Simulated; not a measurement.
# Se8Ga4Cd2S, PBE: a self-consistent calculation at fixed positions

Program: an electronic-structure code (development build), plane waves with its own PAW datasets. The cell is a crystal's, with a point defect. It was generated, and needn't be a real material.

## Input

Lengths are in Å, energies in eV and positions fractional. Keys for the starting density, mixing and convergence are left out.

```yaml
crystal:
  lattice:
    - [-2.891361, 8.792286, 5.527114]
    - [5.872794, 0.012414, 0.028276]
    - [2.916189, 2.905576, -5.473385]
  atoms:
    - { symbol: Se, position: [0.186371, 0.357305, 0.941518] }
    - { symbol: Se, position: [0.698758, 0.385868, 0.447587] }
    - { symbol: Se, position: [0.31817, 0.127078, 0.566511] }
    - { symbol: Se, position: [0.808704, 0.130064, 0.057641] }
    - { symbol: Se, position: [0.420347, 0.861216, 0.171068] }
    - { symbol: Se, position: [0.930845, 0.859157, 0.682306] }
    - { symbol: Se, position: [0.062454, 0.605819, 0.307962] }
    - { symbol: Se, position: [0.553198, 0.603256, 0.790141] }
    - { symbol: Ga, position: [0.377444, 0.243761, 0.873698] }
    - { symbol: Ga, position: [0.881794, 0.244545, 0.388961] }
    - { symbol: Ga, position: [0.251979, 0.503343, 0.241269] }
    - { symbol: Ga, position: [0.741737, 0.465062, 0.758618] }
    - { symbol: Cd, position: [0.013544, 0.057019, 0.980053] }
    - { symbol: Cd, position: [0.505071, 0.019461, 0.487753] }
    - { symbol: S, position: [0.59619, 0.032765, 0.882136] }
kpoints:
  mp_grid: { grid: [2, 4, 3], shift: [0.5, 0.0, 0.0] }
magnetization:
  spin_polarized: false
scf:
  occupations: { method: fermi_dirac }
  lower_state_search: "off"
hamiltonian:
  pseudopotentials: { kind: paw }
  xc: pbe
basis:
  ecutwfc: 420
```

## Result

- Free energy: -76298.5561 eV per cell, -5086.5704 eV per atom (its zero depends on the PAW datasets)
- Energy extrapolated to zero smearing: -76298.4557 eV per cell
- Valence electrons: 226
- k-points at the start of the run: 12
- Spin: not polarised

Electrons near each atom are the smooth valence density's integral over a sphere (radii in Å: Se 1.40, Ga 1.40, Cd 1.40, S 1.32). The spheres may overlap, only waves up to 11 Å⁻¹ are summed, and the values aren't ionic charges.

| Atom | Electrons |
|---|---|
| Se 1 | 15.37 |
| Se 2 | 15.15 |
| Se 3 | 15.12 |
| Se 4 | 15.16 |
| Se 5 | 15.14 |
| Se 6 | 15.03 |
| Se 7 | 15.05 |
| Se 8 | 15.13 |
| Ga 9 | 12.18 |
| Ga 10 | 12.07 |
| Ga 11 | 12.13 |
| Ga 12 | 12.30 |
| Cd 13 | 19.05 |
| Cd 14 | 18.94 |
| S 15 | 5.30 |

Long-wave Fourier components of the smooth valence density, as its integral over the cell times exp(-iG·r), in electrons:

| h k l | d, Å | Re | Im |
|---|---|---|---|
| 1 0 0 | 10.368 | -4.78 | 0.91 |
| 0 0 1 | 6.188 | 3.42 | 7.28 |
| 1 0 -1 | 5.501 | 35.5 | -0.75 |
| 0 1 0 | 5.201 | 12.0 | -35.1 |
| 2 0 0 | 5.184 | 11.7 | 18.3 |
| 1 -1 -1 | 5.160 | 3.74 | -15.5 |
| 1 0 1 | 5.145 | 4.22 | -28.3 |
| 1 -1 0 | 5.102 | -6.79 | 3.50 |
| 0 1 1 | 5.099 | 10.1 | -1.52 |
| 1 1 0 | 4.299 | -1.22 | -3.56 |
| 2 -1 -1 | 4.254 | -0.97 | -3.61 |
| 1 1 1 | 4.153 | 26.7 | -1.91 |
| 2 -1 0 | 4.136 | 33.4 | 2.21 |
| 2 0 -1 | 4.131 | -4.54 | -8.99 |

This state isn't known to be the ground state.
